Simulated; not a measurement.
# Al2HgSe4, PBE: a self-consistent calculation at fixed positions

Program: an electronic-structure code (development build), plane waves with its own PAW datasets. The cell is disordered. It was generated, and needn't be a real material.

## Input

Lengths are in Å, energies in eV and positions fractional. Keys for the starting density, mixing and convergence are left out.

```yaml
crystal:
  lattice:
    - [5.907599, 0.374158, 0.381267]
    - [0.30345, 5.50646, 0.637104]
    - [0.66088, 0.135629, 5.553954]
  atoms:
    - { symbol: Al, position: [0.85268, 0.720035, 0.543824] }
    - { symbol: Hg, position: [0.192952, 0.090668, 0.490003] }
    - { symbol: Se, position: [0.217527, 0.293889, 0.954832] }
    - { symbol: Se, position: [0.804401, 0.631629, 0.063866] }
    - { symbol: Se, position: [0.327533, 0.599615, 0.299872] }
    - { symbol: Se, position: [0.693256, 0.23457, 0.694103] }
    - { symbol: Al, position: [0.67699, 0.127088, 0.21116] }
kpoints:
  mp_grid: { grid: [3, 4, 4], shift: [0.5, 0.0, 0.0] }
magnetization:
  spin_polarized: false
scf:
  occupations: { method: cold, width: 0.2025 }
  lower_state_search: "off"
hamiltonian:
  pseudopotentials: { kind: paw }
  xc: pbe
basis:
  ecutwfc: 420
```

## Result

- Free energy: -36763.4790 eV per cell, -5251.9256 eV per atom (its zero depends on the PAW datasets)
- Energy extrapolated to zero smearing: -36763.4689 eV per cell
- Valence electrons: 90
- k-points at the start of the run: 26
- Spin: not polarised

Electrons near each atom are the smooth valence density's integral over a sphere (radii in Å: Al 1.40, Hg 1.40, Se 1.40). The spheres may overlap, only waves up to 11 Å⁻¹ are summed, and the values aren't ionic charges.

| Atom | Electrons |
|---|---|
| Al 1 | 1.65 |
| Hg 2 | 18.49 |
| Se 3 | 14.68 |
| Se 4 | 14.78 |
| Se 5 | 14.73 |
| Se 6 | 14.80 |
| Al 7 | 1.65 |

Long-wave Fourier components of the smooth valence density, as its integral over the cell times exp(-iG·r), in electrons:

| h k l | d, Å | Re | Im |
|---|---|---|---|
| 1 0 0 | 5.802 | 2.42 | -13.0 |
| 0 1 0 | 5.465 | -8.01 | -17.6 |
| 0 0 1 | 5.457 | -1.10 | -3.97 |
| 1 0 1 | 4.357 | -10.5 | 13.3 |
| 1 1 0 | 4.195 | -5.33 | -6.25 |
| 0 1 1 | 4.128 | 3.64 | 17.8 |
| 1 -1 0 | 3.792 | 14.5 | -5.35 |
| 1 1 1 | 3.742 | -27.6 | 7.47 |
| 1 0 -1 | 3.679 | 17.1 | 10.8 |
| 0 1 -1 | 3.641 | -43.3 | -5.47 |
| 1 -1 1 | 3.149 | 15.2 | -6.43 |
| 1 -1 -1 | 3.081 | 0.17 | 9.47 |
| 1 1 -1 | 3.023 | -20.7 | 5.01 |
| 2 0 0 | 2.901 | -41.5 | -3.56 |

This state isn't known to be the ground state.
